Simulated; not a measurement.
# MgN2Be2, PBE: a self-consistent calculation at fixed positions

Program: an electronic-structure code (development build), plane waves with its own PAW datasets. The cell matches entry 1535035 of the Crystallography Open Database, at 1.030 times its volume per atom.

## Input

Lengths are in Å, energies in eV and positions fractional. Keys for the starting density, mixing and convergence are left out.

```yaml
crystal:
  lattice:
    - [1.492127, 2.584434, 0.0]
    - [-1.492127, 2.584434, 0.0]
    - [0.0, 0.0, 5.137847]
  atoms:
    - { symbol: Mg, position: [0.0, 0.0, 0.0] }
    - { symbol: "N", position: [0.33333, 0.33334, 0.2759] }
    - { symbol: "N", position: [0.66667, 0.66666, 0.7241] }
    - { symbol: Be, position: [0.33333, 0.33334, 0.622] }
    - { symbol: Be, position: [0.66667, 0.66666, 0.378] }
kpoints:
  mp_grid: { grid: [7, 7, 4], shift: [0.0, 0.0, 0.5] }
magnetization:
  spin_polarized: false
scf:
  occupations: { method: fermi_dirac }
  lower_state_search: "off"
hamiltonian:
  pseudopotentials: { kind: paw }
  xc: pbe
basis:
  ecutwfc: 420
```

## Result

- Free energy: -2882.4565 eV per cell, -576.4913 eV per atom (its zero depends on the PAW datasets)
- Energy extrapolated to zero smearing: -2882.4565 eV per cell
- Valence electrons: 24
- k-points at the start of the run: 24
- Spin: not polarised

Electrons near each atom are the smooth valence density's integral over a sphere (radii in Å: Mg 1.40, N 1.02, Be 1.31). The spheres may overlap, only waves up to 11 Å⁻¹ are summed, and the values aren't ionic charges.

| Atom | Electrons |
|---|---|
| Mg 1 | 9.55 |
| N 2 | 5.09 |
| N 3 | 5.09 |
| Be 4 | 3.43 |
| Be 5 | 3.43 |

Long-wave Fourier components of the smooth valence density, as the integral over the cell of the density times exp(-iG·r), in electrons:

| h k l | d, Å | Re | Im |
|---|---|---|---|
| 0 0 1 | 5.138 | 5.27 | 0.00 |
| 0 1 0 | 2.584 | 3.19 | 0.00 |
| 1 0 0 | 2.584 | 3.19 | 0.00 |
| 1 1 0 | 2.584 | 3.19 | 0.00 |
| 0 0 2 | 2.569 | 0.83 | 0.00 |
| 0 1 1 | 2.309 | 2.61 | 0.00 |
| 0 1 -1 | 2.309 | 11.2 | 0.00 |
| 1 0 1 | 2.309 | 2.61 | 0.00 |
| 1 0 -1 | 2.309 | 11.2 | 0.00 |
| 1 1 1 | 2.309 | 11.2 | 0.00 |
| 1 1 -1 | 2.309 | 2.61 | 0.00 |
| 0 1 2 | 1.822 | 7.92 | 0.00 |
| 0 1 -2 | 1.822 | 6.14 | 0.00 |
| 1 0 2 | 1.822 | 7.92 | 0.00 |

This state isn't known to be the ground state.
